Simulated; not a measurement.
# Mn2Br6Cs2Cl, r2SCAN: a self-consistent calculation at fixed positions

Program: an electronic-structure code (development build), plane waves with its own PAW datasets. The cell is a crystal's, with a point defect. It was generated, and needn't be a real material.

## Input

Lengths are in Å, energies in eV and positions fractional. Keys for the starting density, mixing and convergence are left out.

```yaml
crystal:
  lattice:
    - [3.857727, 6.711498, -0.026335]
    - [-3.969333, 6.775933, 0.00854]
    - [-0.029845, -0.008792, 6.759229]
  atoms:
    - { symbol: Mn, position: [0.973181, 0.011496, 0.981822] }
    - { symbol: Mn, position: [0.998369, 0.027619, 0.504881] }
    - { symbol: Br, position: [0.167651, 0.152583, 0.228801] }
    - { symbol: Br, position: [0.833685, 0.298678, 0.738325] }
    - { symbol: Br, position: [0.711468, 0.143722, 0.249378] }
    - { symbol: Br, position: [0.863024, 0.844745, 0.733228] }
    - { symbol: Br, position: [0.15276, 0.683143, 0.251156] }
    - { symbol: Br, position: [0.307002, 0.863113, 0.737507] }
    - { symbol: Cs, position: [0.336127, 0.327028, 0.761505] }
    - { symbol: Cs, position: [0.674087, 0.679008, 0.244971] }
    - { symbol: Cl, position: [0.618982, 0.593553, 0.754695] }
kpoints:
  mp_grid: { grid: [3, 3, 3], shift: [0.5, 0.0, 0.5] }
magnetization:
  spin_polarized: false
scf:
  occupations: { method: fermi_dirac, width: 0.0451 }
  lower_state_search: "off"
hamiltonian:
  pseudopotentials: { kind: paw }
  xc: r2scan
basis:
  ecutwfc: 500
```

## Result

- Free energy: -37025.7852 eV per cell, -3365.9805 eV per atom (its zero depends on the PAW datasets)
- Energy extrapolated to zero smearing: -37025.7623 eV per cell
- Valence electrons: 97
- k-points at the start of the run: 14
- Spin: not polarised

Electrons near each atom are the smooth valence density's integral over a sphere (radii in Å: Mn 1.40, Br 1.40, Cs 1.40, Cl 1.28). The spheres may overlap, only waves up to 11 Å⁻¹ are summed, and the values aren't ionic charges.

| Atom | Electrons |
|---|---|
| Mn 1 | 14.08 |
| Mn 2 | 14.13 |
| Br 3 | 6.08 |
| Br 4 | 6.45 |
| Br 5 | 6.13 |
| Br 6 | 6.13 |
| Br 7 | 6.06 |
| Br 8 | 6.23 |
| Cs 9 | 6.66 |
| Cs 10 | 6.67 |
| Cl 11 | 6.49 |

Long-wave Fourier components of the smooth valence density, as its integral over the cell times exp(-iG·r), in electrons:

| h k l | d, Å | Re | Im |
|---|---|---|---|
| 0 1 0 | 6.818 | 26.1 | -0.12 |
| 0 0 1 | 6.759 | 0.08 | 7.74 |
| 1 1 0 | 6.743 | 30.2 | -5.70 |
| 1 0 0 | 6.721 | 25.8 | 6.45 |
| 0 1 1 | 4.815 | 0.18 | -1.82 |
| 1 0 -1 | 4.787 | 0.42 | 3.53 |
| 0 1 -1 | 4.785 | -0.88 | 2.17 |
| 1 1 -1 | 4.780 | -3.63 | -1.59 |
| 1 1 1 | 4.767 | 1.99 | 7.18 |
| 1 0 1 | 4.745 | -1.89 | -1.44 |
| 1 2 0 | 3.926 | 25.6 | -1.41 |
| 1 -1 0 | 3.913 | 29.1 | 3.75 |
| 2 1 0 | 3.870 | 26.3 | 8.26 |
| 0 2 0 | 3.409 | 9.46 | -9.80 |

This state isn't known to be the ground state.
